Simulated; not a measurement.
# S4Cs2Cu2, PBE with spin-orbit coupling: a self-consistent calculation at fixed positions

Program: an electronic-structure code (development build), plane waves with its own PAW datasets. The cell is a known structure type with other elements put in, at an estimated volume. It was generated, and needn't be a real material.

## Input

Lengths are in Å, energies in eV and positions fractional. Keys for the starting density, mixing and convergence are left out.

```yaml
crystal:
  lattice:
    - [0.0, 0.0, 5.395064]
    - [7.097197, 0.0, 0.0]
    - [3.548599, 5.93258, -2.697532]
  atoms:
    - { symbol: S, position: [0.0, 0.244, 0.0] }
    - { symbol: S, position: [0.0, 0.756, 0.0] }
    - { symbol: Cs, position: [0.329, 0.671, 0.658] }
    - { symbol: Cs, position: [0.671, 0.329, 0.342] }
    - { symbol: Cu, position: [0.242, 0.0, 0.0], spin: 1, spin_axis: [0.47821, 0.79948, -0.36352] }
    - { symbol: Cu, position: [0.758, 0.0, 0.0], spin: 1, spin_axis: [0.47821, 0.79948, -0.36352] }
    - { symbol: S, position: [0.651, 0.849, 0.302] }
    - { symbol: S, position: [0.349, 0.151, 0.698] }
kpoints:
  mp_grid: { grid: [4, 3, 3], shift: [0.0, 0.0, 0.0] }
magnetization:
  noncollinear: true
  spin_orbit: true
scf:
  occupations: { method: fermi_dirac, width: 0.0134 }
hamiltonian:
  pseudopotentials: { kind: paw_fr }
  xc: pbe
basis:
  ecutwfc: 420
```

## Result

- Free energy: -28212.7425 eV per cell, -3526.5928 eV per atom (its zero depends on the PAW datasets)
- Energy extrapolated to zero smearing: -28212.7395 eV per cell
- Valence electrons: 80
- k-points at the start of the run: 19
- Spin: spinor wavefunctions
- Total spin moment of the cell: about (0.1, 0.8, 0.0) μB

Electrons near each atom are the smooth valence density's integral over a sphere (radii in Å: S 1.32, Cs 1.40, Cu 1.40). The spheres may overlap, only waves up to 11 Å⁻¹ are summed, and the values aren't ionic charges. The spin moments are the program's own, under a smooth weight round each atom that overlaps its neighbours', so an atom can show some of a neighbour's spin and they needn't add up to the total.

| Atom | Electrons | Spin moment (x, y, z), μB |
|---|---|---|
| S 1 | 5.31 | 0.01, 0.11, 0.00 |
| S 2 | 5.31 | 0.01, 0.11, 0.00 |
| Cs 3 | 6.69 | 0.00, 0.00, 0.00 |
| Cs 4 | 6.69 | 0.00, 0.00, 0.00 |
| Cu 5 | 19.04 | 0.01, 0.12, 0.00 |
| Cu 6 | 19.04 | 0.01, 0.12, 0.00 |
| S 7 | 5.27 | 0.01, 0.08, 0.00 |
| S 8 | 5.27 | 0.01, 0.08, 0.00 |

Long-wave Fourier components of the smooth valence density, as its integral over the cell times exp(-iG·r), in electrons:

| h k l | d, Å | Re | Im |
|---|---|---|---|
| 0 1 1 | 6.091 | 35.0 | 0.00 |
| 0 1 0 | 6.091 | 35.0 | 0.00 |
| 0 0 1 | 5.933 | 34.5 | 0.00 |
| 1 1 0 | 4.295 | 3.83 | 0.00 |
| 1 -1 -1 | 4.295 | 3.83 | 0.00 |
| 0 2 1 | 3.549 | 38.7 | 0.00 |
| 1 1 1 | 3.479 | -0.32 | 0.00 |
| 1 -1 -2 | 3.479 | -0.32 | 0.00 |
| 1 1 -1 | 3.479 | -0.32 | 0.00 |
| 1 -1 0 | 3.479 | -0.32 | 0.00 |
| 0 1 2 | 3.455 | 32.3 | 0.00 |
| 0 1 -1 | 3.455 | 32.3 | 0.00 |
| 1 0 1 | 3.190 | 19.6 | 0.00 |
| 1 0 -2 | 3.190 | 19.6 | 0.00 |

This state isn't known to be the ground state.
